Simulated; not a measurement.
# NbRu3, r2SCAN: a self-consistent calculation at fixed positions

Program: an electronic-structure code (development build), plane waves with its own PAW datasets. The cell is a known structure type with other elements put in, at an estimated volume. It was generated, and needn't be a real material.

## Input

Lengths are in Å, energies in eV and positions fractional. Keys for the starting density, mixing and convergence are left out.

```yaml
crystal:
  lattice:
    - [3.841877, 0.0, 0.0]
    - [0.0, 3.841877, 0.0]
    - [0.0, 0.0, 3.841877]
  atoms:
    - { symbol: Nb, position: [0.0, 0.0, 0.0] }
    - { symbol: Ru, position: [0.0, 0.5, 0.5] }
    - { symbol: Ru, position: [0.5, 0.0, 0.5] }
    - { symbol: Ru, position: [0.5, 0.5, 0.0] }
kpoints:
  mp_grid: { grid: [5, 5, 5], shift: [0.0, 0.0, 0.0] }
magnetization:
  spin_polarized: false
scf:
  occupations: { method: fermi_dirac }
  lower_state_search: "off"
hamiltonian:
  pseudopotentials: { kind: paw }
  xc: r2scan
basis:
  ecutwfc: 500
```

## Result

- Free energy: -22236.3327 eV per cell, -5559.0832 eV per atom (its zero depends on the PAW datasets)
- Energy extrapolated to zero smearing: -22236.2509 eV per cell
- Valence electrons: 61
- k-points at the start of the run: 10
- Spin: not polarised

Electrons near each atom are the smooth valence density's integral over a sphere (radii in Å: Nb 1.40, Ru 1.40). The spheres may overlap, only waves up to 11 Å⁻¹ are summed, and the values aren't ionic charges.

| Atom | Electrons |
|---|---|
| Nb 1 | 11.63 |
| Ru 2 | 15.47 |
| Ru 3 | 15.47 |
| Ru 4 | 15.47 |

Long-wave Fourier components of the smooth valence density, as its integral over the cell times exp(-iG·r), in electrons:

| h k l | d, Å | Re | Im |
|---|---|---|---|
| 0 0 1 | 3.842 | -3.10 | 0.00 |
| 0 1 0 | 3.842 | -3.10 | 0.00 |
| 1 0 0 | 3.842 | -3.10 | 0.00 |
| 0 1 1 | 2.717 | -2.76 | 0.00 |
| 0 1 -1 | 2.717 | -2.76 | 0.00 |
| 1 0 1 | 2.717 | -2.76 | 0.00 |
| 1 0 -1 | 2.717 | -2.76 | 0.00 |
| 1 1 0 | 2.717 | -2.76 | 0.00 |
| 1 -1 0 | 2.717 | -2.76 | 0.00 |
| 1 1 1 | 2.218 | 24.7 | 0.00 |
| 1 1 -1 | 2.218 | 24.7 | 0.00 |
| 1 -1 1 | 2.218 | 24.7 | 0.00 |
| 1 -1 -1 | 2.218 | 24.7 | 0.00 |
| 0 0 2 | 1.921 | 19.4 | 0.00 |

This state isn't known to be the ground state.
